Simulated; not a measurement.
# Bi2Pb2I2S3, a composed functional: a self-consistent calculation at fixed positions

Program: an electronic-structure code (development build), plane waves with its own PAW datasets. The cell is a known structure type with other elements put in, then strained and with its atoms displaced. It was generated, and needn't be a real material.

## Input

Lengths are in Å, energies in eV and positions fractional. Keys for the starting density, mixing and convergence are left out.

```yaml
crystal:
  lattice:
    - [2.072627, 3.630295, 0.029142]
    - [-2.181855, 3.693358, -0.039973]
    - [0.275024, -0.024884, 16.752548]
  atoms:
    - { symbol: Bi, position: [0.966217, 0.956701, 0.192044] }
    - { symbol: Bi, position: [0.015238, 0.980031, 0.794999] }
    - { symbol: Pb, position: [0.382493, 0.205134, 0.595861] }
    - { symbol: Pb, position: [0.636895, 0.652637, 0.398138] }
    - { symbol: I, position: [0.330183, 0.337495, 0.904356] }
    - { symbol: I, position: [0.653648, 0.659637, 0.082513] }
    - { symbol: S, position: [0.364759, 0.325352, 0.295415] }
    - { symbol: S, position: [0.619406, 0.757195, 0.697022] }
    - { symbol: S, position: [0.996905, 0.043496, 0.49433] }
kpoints:
  mp_grid: { grid: [3, 3, 1], shift: [0, 0, 0] }
magnetization:
  spin_polarized: false
scf:
  occupations: { method: methfessel_paxton, width: 0.017 }
hamiltonian:
  pseudopotentials: { kind: paw }
  xc: { exchange: pbesol, correlation: pbesol, exx: { coeff: 0.155 } }
basis:
  ecutwfc: 420
```

## Result

The hybrid ran on the mesh above. Its free energy and density were then corrected to a 5×5×1 mesh, by adding the change that a PBEsol run showed between the two meshes.

- Free energy: -65664.1200 eV per cell, -7296.0133 eV per atom (its zero depends on the PAW datasets)
- Valence electrons: 110
- k-points at the start of the run: 5
- Spin: not polarised

Electrons near each atom are the smooth valence density's integral over a sphere (radii in Å: Bi 1.40, Pb 1.40, I 1.40, S 1.32). The spheres may overlap, only waves up to 11 Å⁻¹ are summed, and the values aren't ionic charges.

| Atom | Electrons |
|---|---|
| Bi 1 | 12.68 |
| Bi 2 | 12.70 |
| Pb 3 | 12.03 |
| Pb 4 | 11.89 |
| I 5 | 15.10 |
| I 6 | 15.10 |
| S 7 | 5.20 |
| S 8 | 5.34 |
| S 9 | 5.28 |

Long-wave Fourier components of the smooth valence density, as its integral over the cell times exp(-iG·r), in electrons:

| h k l | d, Å | Re | Im |
|---|---|---|---|
| 0 0 1 | 16.746 | 5.90 | 0.83 |
| 0 0 2 | 8.373 | -3.11 | -0.33 |
| 0 0 3 | 5.582 | -13.4 | -2.36 |
| 0 0 4 | 4.186 | -18.7 | -2.04 |
| 0 1 0 | 3.725 | 5.30 | 1.69 |
| 1 1 0 | 3.661 | -2.76 | 0.02 |
| 0 1 -1 | 3.659 | -20.3 | -2.65 |
| 1 0 0 | 3.630 | -7.39 | 1.00 |
| 0 1 1 | 3.613 | 9.15 | 9.45 |
| 1 1 -1 | 3.578 | 12.2 | 8.23 |
| 1 1 1 | 3.575 | -7.09 | 0.44 |
| 1 0 1 | 3.567 | 19.1 | -0.29 |
| 1 0 -1 | 3.528 | -12.3 | -0.11 |
| 0 1 -2 | 3.441 | -22.8 | 5.42 |

This state isn't known to be the ground state.
